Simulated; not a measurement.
# Y6Al2Sb, PBE: a self-consistent calculation at fixed positions

Program: an electronic-structure code (development build), plane waves with its own PAW datasets. The cell is a known structure type with other elements put in, at an estimated volume. It was generated, and needn't be a real material.

## Input

Lengths are in Å, energies in eV and positions fractional. Keys for the starting density, mixing and convergence are left out.

```yaml
crystal:
  lattice:
    - [9.088518, 0.0, 0.0]
    - [-4.544259, 7.87089, 0.0]
    - [0.0, 0.0, 3.855738]
  atoms:
    - { symbol: "Y", position: [0.2531, 0.0, 0.5] }
    - { symbol: "Y", position: [0.7469, 0.7469, 0.5] }
    - { symbol: "Y", position: [0.0, 0.2531, 0.5] }
    - { symbol: Al, position: [0.3333, 0.6667, 0.5] }
    - { symbol: Al, position: [0.6667, 0.3333, 0.5] }
    - { symbol: Sb, position: [0.0, 0.0, 0.0] }
    - { symbol: "Y", position: [0.6035, 0.0, 0.0] }
    - { symbol: "Y", position: [0.3965, 0.3965, 0.0] }
    - { symbol: "Y", position: [0.0, 0.6035, 0.0] }
kpoints:
  mp_grid: { grid: [3, 3, 5], shift: [0.0, 0.0, 0.0] }
magnetization:
  spin_polarized: false
scf:
  occupations: { method: fermi_dirac }
  lower_state_search: "off"
hamiltonian:
  pseudopotentials: { kind: paw }
  xc: pbe
basis:
  ecutwfc: 420
```

## Result

- Free energy: -30654.6246 eV per cell, -3406.0694 eV per atom (its zero depends on the PAW datasets)
- Energy extrapolated to zero smearing: -30654.3813 eV per cell
- Valence electrons: 87
- k-points at the start of the run: 12
- Spin: not polarised

Electrons near each atom are the smooth valence density's integral over a sphere (radii in Å: Y 1.40, Al 1.40, Sb 1.40). The spheres may overlap, only waves up to 11 Å⁻¹ are summed, and the values aren't ionic charges.

| Atom | Electrons |
|---|---|
| Y 1 | 8.84 |
| Y 2 | 8.84 |
| Y 3 | 8.84 |
| Al 4 | 1.79 |
| Al 5 | 1.79 |
| Sb 6 | 13.36 |
| Y 7 | 8.74 |
| Y 8 | 8.74 |
| Y 9 | 8.74 |

Long-wave Fourier components of the smooth valence density, as its integral over the cell times exp(-iG·r), in electrons:

| h k l | d, Å | Re | Im |
|---|---|---|---|
| 0 1 0 | 7.871 | 14.9 | 0.00 |
| 1 0 0 | 7.871 | 14.9 | 0.00 |
| 1 -1 0 | 7.871 | 14.9 | 0.00 |
| 1 1 0 | 4.544 | -3.18 | 1.03 |
| 1 -2 0 | 4.544 | -3.18 | 1.03 |
| 2 -1 0 | 4.544 | -3.18 | -1.03 |
| 0 2 0 | 3.935 | 13.3 | 0.00 |
| 2 0 0 | 3.935 | 13.3 | 0.00 |
| 2 -2 0 | 3.935 | 13.3 | 0.00 |
| 0 0 1 | 3.856 | 8.09 | 0.00 |
| 0 1 1 | 3.463 | 1.37 | 0.00 |
| 0 1 -1 | 3.463 | 1.37 | 0.00 |
| 1 0 1 | 3.463 | 1.37 | 0.00 |
| 1 0 -1 | 3.463 | 1.37 | 0.00 |

This state isn't known to be the ground state.
